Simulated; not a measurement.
# K2Dy2S4, r2SCAN +U: a self-consistent calculation at fixed positions

Program: an electronic-structure code (development build), plane waves with its own PAW datasets. The cell is a known structure type with other elements put in, at an estimated volume. It was generated, and needn't be a real material.

## Input

Lengths are in Å, energies in eV and positions fractional. Keys for the starting density, mixing and convergence are left out.

```yaml
crystal:
  lattice:
    - [2.019313, 3.49755, 0.0]
    - [-4.038626, 6.9951, 0.0]
    - [-2.019313, 1.165847, 7.37103]
  atoms:
    - { symbol: K, position: [0.0, 0.0, 0.0] }
    - { symbol: K, position: [0.0, 0.5, 0.0] }
    - { symbol: Dy, position: [0.5, 0.0, 0.5], spin: 5.0 }
    - { symbol: Dy, position: [0.5, 0.5, 0.5], spin: -5.0 }
    - { symbol: S, position: [0.23407, 0.26593, 0.70221] }
    - { symbol: S, position: [0.23407, 0.76593, 0.70221] }
    - { symbol: S, position: [0.76593, 0.23407, 0.29779] }
    - { symbol: S, position: [0.76593, 0.73407, 0.29779] }
kpoints:
  mp_grid: { grid: [5, 3, 3], shift: [0.5, 0.5, 0.5] }
magnetization:
  spin_polarized: true
scf:
  occupations: { method: fermi_dirac }
hamiltonian:
  pseudopotentials: { kind: paw }
  xc: r2scan
  hubbard:
    projectors: all-electron-ortho-atomic
    sites: [{ species: Dy, l: f, u_eff: 4.8 }, { species: S, l: p, u_eff: 0.0 }]
    v: [{ species: [Dy, S], l: [f, p], v: 1.5, r_cut: 3.321 }]
basis:
  ecutwfc: 500
```

## Result

- Free energy: -27961.4404 eV per cell, -3495.1800 eV per atom (its zero depends on the PAW datasets)
- Energy extrapolated to zero smearing: -27961.4404 eV per cell
- Valence electrons: 82
- k-points at the start of the run: 23
- Spin: collinear
- Total spin moment of the cell: about 0.0 μB

Electrons near each atom are the smooth valence density's integral over a sphere (radii in Å: K 1.40, Dy 1.40, S 1.32). The spheres may overlap, only waves up to 11 Å⁻¹ are summed, and the values aren't ionic charges. The spin moments are the program's own, from other spheres that don't overlap.

| Atom | Electrons | Spin moment, μB |
|---|---|---|
| K 1 | 7.86 | 0.00 |
| K 2 | 7.86 | 0.00 |
| Dy 3 | 17.64 | 4.97 |
| Dy 4 | 17.64 | -4.97 |
| S 5 | 5.42 | 0.01 |
| S 6 | 5.42 | -0.01 |
| S 7 | 5.42 | -0.01 |
| S 8 | 5.42 | 0.01 |

Long-wave Fourier components of the smooth valence density, as its integral over the cell times exp(-iG·r), in electrons:

| h k l | d, Å | Re | Im |
|---|---|---|---|
| 0 0 1 | 7.371 | -26.6 | 0.00 |
| 0 0 2 | 3.686 | 28.1 | 0.00 |
| 0 2 1 | 3.455 | -14.6 | 0.00 |
| 1 0 0 | 3.455 | -14.6 | 0.00 |
| 1 2 0 | 3.455 | -14.6 | 0.00 |
| 0 2 0 | 3.335 | 25.3 | 0.00 |
| 1 0 -1 | 3.335 | 25.2 | 0.00 |
| 1 2 1 | 3.335 | 25.2 | 0.00 |
| 0 2 2 | 2.956 | 44.4 | 0.00 |
| 1 0 1 | 2.956 | 44.4 | 0.00 |
| 1 2 -1 | 2.956 | 44.4 | 0.00 |
| 0 2 -1 | 2.743 | -9.77 | 0.00 |
| 1 0 -2 | 2.743 | -9.73 | 0.00 |
| 1 2 2 | 2.743 | -9.73 | 0.00 |

This state isn't known to be the ground state. An open f shell has many self-consistent states, and a run often ends in a higher one.
